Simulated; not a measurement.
# I3CsGe, PBE: a self-consistent calculation at fixed positions

Program: an electronic-structure code (development build), plane waves with its own PAW datasets. The cell is strained, with displaced atoms. It was generated, and needn't be a real material.

## Input

Lengths are in Å, energies in eV and positions fractional. Keys for the starting density, mixing and convergence are left out.

```yaml
crystal:
  lattice:
    - [4.313242, 2.515197, 3.640526]
    - [-4.045566, 2.421765, 3.387964]
    - [0.052924, -4.891969, 3.483542]
  atoms:
    - { symbol: I, position: [0.52116, 0.007639, 0.473779] }
    - { symbol: I, position: [0.512836, 0.520138, 0.994939] }
    - { symbol: I, position: [0.015074, 0.52691, 0.471781] }
    - { symbol: Cs, position: [0.020531, 0.0026, 0.993341] }
    - { symbol: Ge, position: [0.537948, 0.549389, 0.567962] }
kpoints:
  mp_grid: { grid: [3, 3, 3], shift: [0.5, 0.0, 0.5] }
magnetization:
  spin_polarized: false
scf:
  occupations: { method: fermi_dirac }
  lower_state_search: "off"
hamiltonian:
  pseudopotentials: { kind: paw }
  xc: pbe
basis:
  ecutwfc: 420
```

## Result

- Free energy: -32508.5003 eV per cell, -6501.7001 eV per atom (its zero depends on the PAW datasets)
- Energy extrapolated to zero smearing: -32508.5001 eV per cell
- Valence electrons: 74
- k-points at the start of the run: 14
- Spin: not polarised

Electrons near each atom are the smooth valence density's integral over a sphere (radii in Å: I 1.40, Cs 1.40, Ge 1.40). The spheres may overlap, only waves up to 11 Å⁻¹ are summed, and the values aren't ionic charges.

| Atom | Electrons |
|---|---|
| I 1 | 15.11 |
| I 2 | 15.14 |
| I 3 | 15.08 |
| Cs 4 | 6.67 |
| Ge 5 | 12.60 |

Long-wave Fourier components of the smooth valence density, as its integral over the cell times exp(-iG·r), in electrons:

| h k l | d, Å | Re | Im |
|---|---|---|---|
| 1 0 0 | 6.176 | -20.2 | 3.84 |
| 0 0 1 | 6.005 | -19.1 | 0.84 |
| 0 1 0 | 5.804 | -19.6 | 7.23 |
| 1 0 1 | 4.341 | 0.96 | -7.46 |
| 1 1 0 | 4.288 | 1.95 | -3.53 |
| 1 0 -1 | 4.270 | 2.97 | 2.42 |
| 0 1 -1 | 4.190 | 2.84 | 1.41 |
| 1 -1 0 | 4.173 | 3.20 | 0.95 |
| 0 1 1 | 4.157 | 0.54 | -7.51 |
| 1 1 1 | 3.499 | 32.1 | 5.01 |
| 1 1 -1 | 3.480 | 25.6 | -10.9 |
| 1 -1 1 | 3.454 | 27.7 | 7.92 |
| 1 -1 -1 | 3.400 | 27.8 | -9.20 |
| 2 0 0 | 3.088 | 42.2 | -11.6 |

This state isn't known to be the ground state.
